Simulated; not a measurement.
# LaO6N3, PBE: a self-consistent calculation at fixed positions

Program: an electronic-structure code (development build), plane waves with its own PAW datasets. The cell is strained, with displaced atoms. It was generated, and needn't be a real material.

## Input

Lengths are in Å, energies in eV and positions fractional. Keys for the starting density, mixing and convergence are left out.

```yaml
crystal:
  lattice:
    - [5.408617, 3.106819, 1.54512]
    - [-5.305264, 3.057428, 1.25395]
    - [0.008903, -6.131767, 1.326576]
  atoms:
    - { symbol: La, position: [0.24661, 0.259993, 0.262538] }
    - { symbol: O, position: [0.56534, 0.159463, 0.155617] }
    - { symbol: O, position: [0.147645, 0.558641, 0.147461] }
    - { symbol: O, position: [0.142355, 0.145488, 0.549324] }
    - { symbol: O, position: [0.60208, 0.863929, 0.863524] }
    - { symbol: O, position: [0.866078, 0.612871, 0.865809] }
    - { symbol: O, position: [0.86347, 0.863809, 0.609372] }
    - { symbol: "N", position: [0.420998, 0.877343, 0.878678] }
    - { symbol: "N", position: [0.871381, 0.412521, 0.86487] }
    - { symbol: "N", position: [0.895407, 0.890034, 0.444864] }
kpoints:
  mp_grid: { grid: [5, 5, 5], shift: [0.5, 0.5, 0.0] }
magnetization:
  spin_polarized: false
scf:
  occupations: { method: fermi_dirac, width: 0.1104 }
  lower_state_search: "off"
hamiltonian:
  pseudopotentials: { kind: paw }
  xc: pbe
basis:
  ecutwfc: 420
```

## Result

- Free energy: -10800.5289 eV per cell, -1080.0529 eV per atom (its zero depends on the PAW datasets)
- Energy extrapolated to zero smearing: -10800.5252 eV per cell
- Valence electrons: 62
- k-points at the start of the run: 63
- Spin: not polarised

Electrons near each atom are the smooth valence density's integral over a sphere (radii in Å: La 1.40, O 0.95, N 1.02). The spheres may overlap, only waves up to 11 Å⁻¹ are summed, and the values aren't ionic charges.

| Atom | Electrons |
|---|---|
| La 1 | 8.13 |
| O 2 | 5.96 |
| O 3 | 5.87 |
| O 4 | 6.00 |
| O 5 | 6.03 |
| O 6 | 5.96 |
| O 7 | 6.11 |
| N 8 | 6.06 |
| N 9 | 5.79 |
| N 10 | 6.27 |

Long-wave Fourier components of the smooth valence density, as its integral over the cell times exp(-iG·r), in electrons:

| h k l | d, Å | Re | Im |
|---|---|---|---|
| 1 -1 0 | 5.351 | 4.73 | 0.52 |
| 1 0 -1 | 5.347 | 4.74 | 0.47 |
| 0 1 -1 | 5.307 | 5.16 | 0.06 |
| 1 0 0 | 3.846 | 6.32 | 2.15 |
| 0 0 1 | 3.740 | 4.75 | 2.52 |
| 0 1 0 | 3.708 | 5.57 | 1.94 |
| 1 -1 1 | 3.134 | -19.5 | -0.03 |
| 2 -1 -1 | 3.096 | -9.74 | -2.85 |
| 1 1 -1 | 3.095 | -18.8 | 0.23 |
| 1 -2 1 | 3.073 | -9.41 | 3.66 |
| 1 1 -2 | 3.071 | -10.1 | 4.35 |
| 1 -1 -1 | 3.002 | -18.9 | -0.04 |
| 2 -1 0 | 2.748 | 13.8 | -4.86 |
| 2 0 -1 | 2.735 | 13.2 | -4.66 |

This state isn't known to be the ground state.
